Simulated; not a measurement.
# CoCrS2, a composed functional: a self-consistent calculation at fixed positions

Program: an electronic-structure code (development build), plane waves with its own PAW datasets. The cell is a known structure type with other elements put in, at an estimated volume. It was generated, and needn't be a real material.

## Input

Lengths are in Å, energies in eV and positions fractional. Keys for the starting density, mixing and convergence are left out.

```yaml
crystal:
  lattice:
    - [1.71818791, 2.97598573, 0.0]
    - [-1.71818791, 2.97598573, 0.0]
    - [0.0, -1.98399015, 6.14024554]
  atoms:
    - { symbol: Co, position: [0.1475, 0.1475, 0.4425], spin: 3.0 }
    - { symbol: Cr, position: [0.0, 0.0, 0.0], spin: 3.0 }
    - { symbol: S, position: [0.2661, 0.2661, 0.7983] }
    - { symbol: S, position: [0.7417, 0.7417, 0.2251] }
kpoints:
  mp_grid: { grid: [6, 6, 3], shift: [0, 0, 0] }
magnetization:
  spin_polarized: true
scf:
  occupations: { method: fermi_dirac, width: 0.0208 }
hamiltonian:
  pseudopotentials: { kind: paw }
  xc:
    exchange: pbe
    correlation: pbe
    exx: { coeff: 0.385, omega: 0.282 }
basis:
  ecutwfc: 420
```

## Result

- Free energy: -10309.2747 eV per cell, -2577.3187 eV per atom (its zero depends on the PAW datasets)
- Energy extrapolated to zero smearing: -10309.2747 eV per cell
- Valence electrons: 43
- k-points at the start of the run: 34
- Spin: collinear
- Total spin moment of the cell: about 5.0 μB

Electrons near each atom are the smooth valence density's integral over a sphere (radii in Å: Co 1.39, Cr 1.40, S 1.32). The spheres may overlap, only waves up to 11 Å⁻¹ are summed, and the values aren't ionic charges. The spin moments are the program's own, from other spheres that don't overlap.

| Atom | Electrons | Spin moment, μB |
|---|---|---|
| Co 1 | 16.61 | 1.86 |
| Cr 2 | 13.52 | 2.83 |
| S 3 | 5.66 | -0.08 |
| S 4 | 5.66 | -0.04 |

Long-wave Fourier components of the smooth valence density, as its integral over the cell times exp(-iG·r), in electrons:

| h k l | d, Å | Re | Im |
|---|---|---|---|
| 0 0 1 | 6.140 | 0.06 | -5.68 |
| 0 0 2 | 3.070 | 14.1 | 9.22 |
| 0 1 0 | 2.938 | 16.3 | -9.98 |
| 1 1 -1 | 2.938 | 16.3 | 9.98 |
| 1 0 0 | 2.938 | 16.3 | -9.98 |
| 1 1 0 | 2.832 | 0.82 | -11.5 |
| 0 1 -1 | 2.832 | 0.82 | 11.5 |
| 1 0 -1 | 2.832 | 0.82 | 11.5 |
| 1 1 -2 | 2.499 | 1.88 | -5.76 |
| 0 1 1 | 2.499 | 1.88 | 5.76 |
| 1 0 1 | 2.499 | 1.88 | 5.76 |
| 1 1 1 | 2.315 | 5.66 | 10.9 |
| 0 1 -2 | 2.315 | 5.66 | -10.9 |
| 1 0 -2 | 2.315 | 5.66 | -10.9 |

This state isn't known to be the ground state.
